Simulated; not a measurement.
# Ge9Mn27, r2SCAN: a self-consistent calculation at fixed positions

Program: an electronic-structure code (development build), plane waves with its own PAW datasets. The cell is a slab in vacuum. It was generated, and needn't be a real material.

## Input

Lengths are in Å, energies in eV and positions fractional. Keys for the starting density, mixing and convergence are left out.

```yaml
crystal:
  lattice:
    - [3.76961, 0.0, 0.0]
    - [0.153021, 3.788262, 0.0]
    - [0.0, 0.0, 50.02970249]
  atoms:
    - { symbol: Ge, position: [0.989392, 0.036084, 0.20174346] }
    - { symbol: Ge, position: [0.014577, 0.940512, 0.28317277] }
    - { symbol: Ge, position: [0.006627, 0.93937, 0.36215116] }
    - { symbol: Ge, position: [0.054941, 0.861779, 0.43946023] }
    - { symbol: Ge, position: [0.948501, 0.942367, 0.5173036] }
    - { symbol: Ge, position: [0.970001, 0.911862, 0.58944139] }
    - { symbol: Ge, position: [0.026395, 0.837895, 0.67416227] }
    - { symbol: Ge, position: [0.9467, 0.893236, 0.74826744] }
    - { symbol: Ge, position: [0.964922, 0.757717, 0.83010093] }
    - { symbol: Mn, position: [0.003459, 0.547714, 0.16993691] }
    - { symbol: Mn, position: [0.958651, 0.482204, 0.24977995] }
    - { symbol: Mn, position: [0.916076, 0.472763, 0.32367287] }
    - { symbol: Mn, position: [0.974732, 0.430773, 0.39917606] }
    - { symbol: Mn, position: [0.958516, 0.373275, 0.47977209] }
    - { symbol: Mn, position: [0.012816, 0.43079, 0.54916275] }
    - { symbol: Mn, position: [0.966411, 0.426726, 0.6313792] }
    - { symbol: Mn, position: [0.958653, 0.362077, 0.70413248] }
    - { symbol: Mn, position: [0.975227, 0.268876, 0.78779862] }
    - { symbol: Mn, position: [0.449693, 0.943512, 0.16989907] }
    - { symbol: Mn, position: [0.53537, 0.994812, 0.24438073] }
    - { symbol: Mn, position: [0.503101, 0.928757, 0.32431052] }
    - { symbol: Mn, position: [0.460786, 0.980985, 0.40495362] }
    - { symbol: Mn, position: [0.469704, 0.881046, 0.480562] }
    - { symbol: Mn, position: [0.4771, 0.887729, 0.55378867] }
    - { symbol: Mn, position: [0.493807, 0.873202, 0.63286396] }
    - { symbol: Mn, position: [0.461605, 0.884494, 0.70279168] }
    - { symbol: Mn, position: [0.478411, 0.80309, 0.78544552] }
    - { symbol: Mn, position: [0.498006, 0.404319, 0.21092055] }
    - { symbol: Mn, position: [0.463184, 0.45964, 0.2862521] }
    - { symbol: Mn, position: [0.513566, 0.471129, 0.36060273] }
    - { symbol: Mn, position: [0.481883, 0.470981, 0.43939933] }
    - { symbol: Mn, position: [0.483479, 0.449652, 0.51467459] }
    - { symbol: Mn, position: [0.539389, 0.386774, 0.59406639] }
    - { symbol: Mn, position: [0.508633, 0.431187, 0.67441419] }
    - { symbol: Mn, position: [0.502691, 0.339291, 0.74788356] }
    - { symbol: Mn, position: [0.458397, 0.294683, 0.82181155] }
kpoints:
  mp_grid: { grid: [5, 5, 1], shift: [0.0, 0.5, 0.0] }
magnetization:
  spin_polarized: false
scf:
  occupations: { method: fermi_dirac }
  lower_state_search: "off"
hamiltonian:
  pseudopotentials: { kind: paw }
  xc: r2scan
efield:
  axis: 3
  dipole_correction: true
  amplitude: -0.187
basis:
  ecutwfc: 500
```

## Result

- Free energy: -144098.4341 eV per cell, -4002.7343 eV per atom (its zero depends on the PAW datasets)
- Energy extrapolated to zero smearing: -144097.1627 eV per cell
- Valence electrons: 531
- k-points at the start of the run: 13
- Spin: not polarised

Electrons near each atom are the smooth valence density's integral over a sphere (radii in Å: Ge 1.40, Mn 1.40). The spheres may overlap, only waves up to 11 Å⁻¹ are summed, and the values aren't ionic charges.

| Atom | Electrons |
|---|---|
| Ge 1 | 13.38 |
| Ge 2 | 13.23 |
| Ge 3 | 13.16 |
| Ge 4 | 13.41 |
| Ge 5 | 13.39 |
| Ge 6 | 13.14 |
| Ge 7 | 13.63 |
| Ge 8 | 13.15 |
| Ge 9 | 12.83 |
| Mn 10 | 14.50 |
| Mn 11 | 14.64 |
| Mn 12 | 14.70 |
| Mn 13 | 14.56 |
| Mn 14 | 14.57 |
| Mn 15 | 14.70 |
| Mn 16 | 14.48 |
| Mn 17 | 14.84 |
| Mn 18 | 14.58 |
| Mn 19 | 14.50 |
| Mn 20 | 14.63 |
| Mn 21 | 14.67 |
| Mn 22 | 14.59 |
| Mn 23 | 14.69 |
| Mn 24 | 14.67 |
| Mn 25 | 14.42 |
| Mn 26 | 14.96 |
| Mn 27 | 14.53 |
| Mn 28 | 14.72 |
| Mn 29 | 14.61 |
| Mn 30 | 14.63 |
| Mn 31 | 14.78 |
| Mn 32 | 14.81 |
| Mn 33 | 14.52 |
| Mn 34 | 15.01 |
| Mn 35 | 14.46 |
| Mn 36 | 14.39 |

Long-wave Fourier components of the smooth valence density, as the integral over the cell of the density times exp(-iG·r), in electrons:

| h k l | d, Å | Re | Im |
|---|---|---|---|
| 0 0 1 | 50.030 | -200 | -4.41 |
| 0 0 2 | 25.015 | -112 | -5.07 |
| 0 0 3 | 16.677 | -23.0 | -0.49 |
| 0 0 4 | 12.507 | 42.3 | 5.29 |
| 0 0 5 | 10.006 | 39.7 | 4.44 |
| 0 0 6 | 8.338 | 32.5 | -4.00 |
| 0 0 7 | 7.147 | -15.6 | 7.35 |
| 0 0 8 | 6.254 | -40.9 | -12.4 |
| 0 0 9 | 5.559 | -17.0 | -6.48 |
| 0 0 10 | 5.003 | 13.6 | 8.78 |
| 0 0 11 | 4.548 | 9.43 | 18.9 |
| 0 0 12 | 4.169 | 25.2 | -19.5 |
| 0 0 13 | 3.848 | 10.7 | -6.55 |
| 0 1 0 | 3.788 | -13.0 | 8.76 |

This state isn't known to be the ground state. Spin polarisation was switched off, and a magnetic state may lie much lower.
